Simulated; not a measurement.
# F6BK2, PBE: a self-consistent calculation at fixed positions

Program: an electronic-structure code (development build), plane waves with its own PAW datasets. The cell is a known structure type with other elements put in, at an estimated volume. It was generated, and needn't be a real material.

## Input

Lengths are in Å, energies in eV and positions fractional. Keys for the starting density, mixing and convergence are left out.

```yaml
crystal:
  lattice:
    - [0.0, 4.013373, 4.013373]
    - [4.013373, 0.0, 4.013373]
    - [4.013373, 4.013373, 0.0]
  atoms:
    - { symbol: F, position: [0.79325, 0.20675, 0.20675] }
    - { symbol: F, position: [0.20675, 0.79325, 0.20675] }
    - { symbol: F, position: [0.20675, 0.79325, 0.79325] }
    - { symbol: F, position: [0.79325, 0.20675, 0.79325] }
    - { symbol: F, position: [0.20675, 0.20675, 0.79325] }
    - { symbol: F, position: [0.79325, 0.79325, 0.20675] }
    - { symbol: B, position: [0.0, 0.0, 0.0] }
    - { symbol: K, position: [0.25, 0.25, 0.25] }
    - { symbol: K, position: [0.75, 0.75, 0.75] }
kpoints:
  mp_grid: { grid: [4, 4, 4], shift: [0.0, 0.0, 0.0] }
magnetization:
  spin_polarized: false
scf:
  occupations: { method: fermi_dirac, width: 0.0119 }
  lower_state_search: "off"
hamiltonian:
  pseudopotentials: { kind: paw }
  xc: pbe
basis:
  ecutwfc: 420
```

## Result

- Free energy: -8085.4575 eV per cell, -898.3842 eV per atom (its zero depends on the PAW datasets)
- Energy extrapolated to zero smearing: -8085.4511 eV per cell
- Valence electrons: 63
- k-points at the start of the run: 8
- Spin: not polarised

Electrons near each atom are the smooth valence density's integral over a sphere (radii in Å: F 0.96, B 1.15, K 1.40). The spheres may overlap, only waves up to 11 Å⁻¹ are summed, and the values aren't ionic charges.

| Atom | Electrons |
|---|---|
| F 1 | 6.67 |
| F 2 | 6.67 |
| F 3 | 6.67 |
| F 4 | 6.67 |
| F 5 | 6.67 |
| F 6 | 6.67 |
| B 7 | 3.58 |
| K 8 | 7.82 |
| K 9 | 7.82 |

Long-wave Fourier components of the smooth valence density, as its integral over the cell times exp(-iG·r), in electrons:

| h k l | d, Å | Re | Im |
|---|---|---|---|
| 0 0 1 | 4.634 | 12.0 | 0.00 |
| 0 1 0 | 4.634 | 12.0 | 0.00 |
| 1 0 0 | 4.634 | 12.0 | 0.00 |
| 1 1 1 | 4.634 | 12.0 | 0.00 |
| 0 1 1 | 4.013 | 3.09 | 0.00 |
| 1 0 1 | 4.013 | 3.09 | 0.00 |
| 1 1 0 | 4.013 | 3.09 | 0.00 |
| 0 1 -1 | 2.838 | 2.98 | 0.00 |
| 1 0 -1 | 2.838 | 2.98 | 0.00 |
| 1 1 2 | 2.838 | 2.98 | 0.00 |
| 1 2 1 | 2.838 | 2.98 | 0.00 |
| 1 -1 0 | 2.838 | 2.98 | 0.00 |
| 2 1 1 | 2.838 | 2.98 | 0.00 |
| 0 1 2 | 2.420 | -1.18 | 0.00 |

This state isn't known to be the ground state.
